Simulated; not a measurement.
# Ti6C4Ir2, PBE +U: a self-consistent calculation at fixed positions

Program: an electronic-structure code (development build), plane waves with its own PAW datasets. The cell is a known structure type with other elements put in, at an estimated volume. It was generated, and needn't be a real material.

## Input

Lengths are in Å, energies in eV and positions fractional. Keys for the starting density, mixing and convergence are left out.

```yaml
crystal:
  lattice:
    - [1.544765, 2.675612, 0.0]
    - [-1.544765, 2.675612, 0.0]
    - [0.0, 0.0, 18.836883]
  atoms:
    - { symbol: Ti, position: [0.0, 0.0, 0.0] }
    - { symbol: Ti, position: [0.0, 0.0, 0.5] }
    - { symbol: C, position: [0.3333, 0.3334, 0.5701] }
    - { symbol: C, position: [0.6666, 0.6667, 0.0701] }
    - { symbol: C, position: [0.3333, 0.3334, 0.9299] }
    - { symbol: C, position: [0.6667, 0.6667, 0.4299] }
    - { symbol: Ti, position: [0.3333, 0.3334, 0.129] }
    - { symbol: Ti, position: [0.6666, 0.6667, 0.629] }
    - { symbol: Ti, position: [0.3333, 0.3334, 0.371] }
    - { symbol: Ti, position: [0.6667, 0.6667, 0.871] }
    - { symbol: Ir, position: [0.0, 0.0, 0.25] }
    - { symbol: Ir, position: [0.0, 0.0, 0.75] }
kpoints:
  mp_grid: { grid: [7, 7, 1], shift: [0.0, 0.0, 0.0] }
magnetization:
  spin_polarized: false
scf:
  occupations: { method: fermi_dirac, width: 0.0328 }
  lower_state_search: "off"
hamiltonian:
  pseudopotentials: { kind: paw }
  xc: pbe
  hubbard:
    projectors: all-electron-ortho-atomic
    sites:
      - { species: Ir, l: d, u_eff: 1.09 }
      - { species: Ti, l: d, u_eff: 1.74 }
basis:
  ecutwfc: 420
```

## Result

- Free energy: -39869.1978 eV per cell, -3322.4332 eV per atom (its zero depends on the PAW datasets)
- Energy extrapolated to zero smearing: -39869.1833 eV per cell
- Valence electrons: 122
- k-points at the start of the run: 16
- Spin: not polarised

Electrons near each atom are the smooth valence density's integral over a sphere (radii in Å: Ti 1.40, C 1.06, Ir 1.40). The spheres may overlap, only waves up to 11 Å⁻¹ are summed, and the values aren't ionic charges.

| Atom | Electrons |
|---|---|
| Ti 1 | 11.33 |
| Ti 2 | 11.33 |
| C 3 | 3.97 |
| C 4 | 3.97 |
| C 5 | 3.97 |
| C 6 | 3.97 |
| Ti 7 | 11.22 |
| Ti 8 | 11.22 |
| Ti 9 | 11.22 |
| Ti 10 | 11.22 |
| Ir 11 | 15.71 |
| Ir 12 | 15.71 |

Eigenvalues of the Hubbard occupation matrices (for one spin):

- Ti 1 3d: 0.23 0.24 0.24 0.33 0.33
- Ti 2 3d: 0.23 0.24 0.24 0.33 0.33
- Ti 7 3d: 0.20 0.20 0.23 0.37 0.37
- Ti 8 3d: 0.20 0.20 0.23 0.37 0.37
- Ti 9 3d: 0.20 0.20 0.23 0.37 0.37
- Ti 10 3d: 0.20 0.20 0.23 0.37 0.37
- Ir 11 5d: 0.76 0.76 0.76 0.87 0.87
- Ir 12 5d: 0.76 0.76 0.76 0.87 0.87

Long-wave Fourier components of the smooth valence density, as its integral over the cell times exp(-iG·r), in electrons:

| h k l | d, Å | Re | Im |
|---|---|---|---|
| 0 0 2 | 9.418 | -2.09 | 0.00 |
| 0 0 4 | 4.709 | 5.78 | 0.00 |
| 0 0 6 | 3.139 | -10.3 | 0.00 |
| 1 0 0 | 2.676 | 13.4 | 0.00 |
| 1 1 0 | 2.676 | 13.4 | 0.00 |
| 0 1 0 | 2.676 | 13.4 | 0.01 |
| 1 0 1 | 2.649 | -13.2 | 0.00 |
| 1 0 -1 | 2.649 | 13.2 | 0.00 |
| 1 1 1 | 2.649 | 13.2 | 0.00 |
| 1 1 -1 | 2.649 | -13.2 | 0.00 |
| 0 1 1 | 2.649 | -13.2 | 0.00 |
| 0 1 -1 | 2.649 | 13.2 | 0.00 |
| 1 0 2 | 2.574 | -5.99 | 0.00 |
| 1 0 -2 | 2.574 | -5.98 | 0.00 |

This state isn't known to be the ground state.
